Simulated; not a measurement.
# W3Gd, r2SCAN +U: a self-consistent calculation at fixed positions

Program: an electronic-structure code (development build), plane waves with its own PAW datasets. The cell is a known structure type with other elements put in, at an estimated volume. It was generated, and needn't be a real material.

## Input

Lengths are in Å, energies in eV and positions fractional. Keys for the starting density, mixing and convergence are left out.

```yaml
crystal:
  lattice:
    - [4.21252111, 0.0, 0.0]
    - [0.0, 4.21252111, 0.0]
    - [0.0, 0.0, 4.21252111]
  atoms:
    - { symbol: W, position: [0.0, 0.5, 0.5], spin: 1.0 }
    - { symbol: W, position: [0.5, 0.0, 0.5], spin: -1.0 }
    - { symbol: W, position: [0.5, 0.5, 0.0], spin: 1.0 }
    - { symbol: Gd, position: [0.0, 0.0, 0.0], spin: -7.0 }
kpoints:
  mp_grid: { grid: [4, 4, 4], shift: [0.5, 0.5, 0.5] }
magnetization:
  spin_polarized: true
scf:
  occupations: { method: fermi_dirac }
hamiltonian:
  pseudopotentials: { kind: paw }
  xc: r2scan
  hubbard:
    projectors: all-electron-ortho-atomic
    sites: [{ species: Gd, l: f, u_eff: 3.58 }]
basis:
  ecutwfc: 500
```

## Result

- Free energy: -40533.5353 eV per cell, -10133.3838 eV per atom (its zero depends on the PAW datasets)
- Energy extrapolated to zero smearing: -40533.4682 eV per cell
- Valence electrons: 60
- k-points at the start of the run: 6
- Spin: collinear
- Total spin moment of the cell: about -7.9 μB

Electrons near each atom are the smooth valence density's integral over a sphere (radii in Å: W 1.40, Gd 1.40). The spheres may overlap, only waves up to 11 Å⁻¹ are summed, and the values aren't ionic charges. The spin moments are the program's own, from other spheres that don't overlap.

| Atom | Electrons | Spin moment, μB |
|---|---|---|
| W 1 | 12.37 | -0.14 |
| W 2 | 12.37 | -0.14 |
| W 3 | 12.37 | -0.14 |
| Gd 4 | 16.18 | -7.15 |

Eigenvalues of the Hubbard occupation matrices (spin up; spin down):

- Gd 4 4f: 0.00 0.00 0.00 0.01 0.01 0.01 0.01; 0.99 0.99 0.99 1.00 1.00 1.00 1.00

Long-wave Fourier components of the smooth valence density, as its integral over the cell times exp(-iG·r), in electrons:

| h k l | d, Å | Re | Im |
|---|---|---|---|
| 0 0 1 | 4.213 | 3.37 | 0.00 |
| 0 1 0 | 4.213 | 3.37 | 0.00 |
| 1 0 0 | 4.213 | 3.37 | 0.00 |
| 0 1 1 | 2.979 | 3.13 | 0.00 |
| 0 1 -1 | 2.979 | 3.13 | 0.00 |
| 1 0 1 | 2.979 | 3.13 | 0.00 |
| 1 0 -1 | 2.979 | 3.13 | 0.00 |
| 1 1 0 | 2.979 | 3.13 | 0.00 |
| 1 -1 0 | 2.979 | 3.13 | 0.00 |
| 1 1 1 | 2.432 | 24.9 | 0.00 |
| 1 1 -1 | 2.432 | 24.9 | 0.00 |
| 1 -1 1 | 2.432 | 24.9 | 0.00 |
| 1 -1 -1 | 2.432 | 24.9 | 0.00 |
| 0 0 2 | 2.106 | 19.7 | 0.00 |

This state isn't known to be the ground state.
